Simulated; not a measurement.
# Al3Pd2La, r2SCAN: a self-consistent calculation at fixed positions

Program: an electronic-structure code (development build), plane waves with its own PAW datasets. The cell is a crystal's, with a point defect. It was generated, and needn't be a real material.

## Input

Lengths are in Å, energies in eV and positions fractional. Keys for the starting density, mixing and convergence are left out.

```yaml
crystal:
  lattice:
    - [5.619644, 0.054659, -0.052131]
    - [-2.762486, 4.871727, 0.194725]
    - [-0.040003, 0.149442, 4.320027]
  atoms:
    - { symbol: Al, position: [0.30384, 0.692024, 0.952836] }
    - { symbol: Pd, position: [0.631281, 0.305619, 0.942697] }
    - { symbol: La, position: [0.055268, 0.069142, 0.94664] }
    - { symbol: Pd, position: [0.52894, 0.070685, 0.446814] }
    - { symbol: Al, position: [0.479132, 0.457137, 0.485357] }
    - { symbol: Al, position: [0.980726, 0.47132, 0.458826] }
kpoints:
  mp_grid: { grid: [4, 4, 4], shift: [0.0, 0.0, 0.5] }
magnetization:
  spin_polarized: false
scf:
  occupations: { method: fermi_dirac }
  lower_state_search: "off"
hamiltonian:
  pseudopotentials: { kind: paw }
  xc: r2scan
basis:
  ecutwfc: 500
```

## Result

- Free energy: -21859.6821 eV per cell, -3643.2803 eV per atom (its zero depends on the PAW datasets)
- Energy extrapolated to zero smearing: -21859.6300 eV per cell
- Valence electrons: 56
- k-points at the start of the run: 32
- Spin: not polarised

Electrons near each atom are the smooth valence density's integral over a sphere (radii in Å: Al 1.40, Pd 1.40, La 1.40). The spheres may overlap, only waves up to 11 Å⁻¹ are summed, and the values aren't ionic charges.

| Atom | Electrons |
|---|---|
| Al 1 | 2.05 |
| Pd 2 | 17.66 |
| La 3 | 8.25 |
| Pd 4 | 17.65 |
| Al 5 | 2.34 |
| Al 6 | 2.20 |

Long-wave Fourier components of the smooth valence density, as the integral over the cell of the density times exp(-iG·r), in electrons:

| h k l | d, Å | Re | Im |
|---|---|---|---|
| 1 0 0 | 4.915 | -19.0 | 9.81 |
| 0 1 0 | 4.889 | 11.2 | -23.1 |
| 1 -1 0 | 4.829 | -15.7 | -15.8 |
| 0 0 1 | 4.312 | 4.53 | 2.43 |
| 0 1 1 | 3.351 | -6.81 | -10.6 |
| 1 -1 -1 | 3.301 | 7.27 | -9.92 |
| 1 0 1 | 3.270 | 5.71 | 6.57 |
| 1 0 -1 | 3.213 | 9.11 | 2.17 |
| 1 -1 1 | 3.138 | 12.0 | -3.09 |
| 0 1 -1 | 3.128 | -12.4 | -2.91 |
| 1 1 0 | 2.845 | 4.09 | 8.46 |
| 2 -1 0 | 2.809 | 24.6 | 3.18 |
| 1 -2 0 | 2.795 | 5.80 | -6.57 |
| 2 0 0 | 2.457 | 10.3 | -14.6 |

This state isn't known to be the ground state.
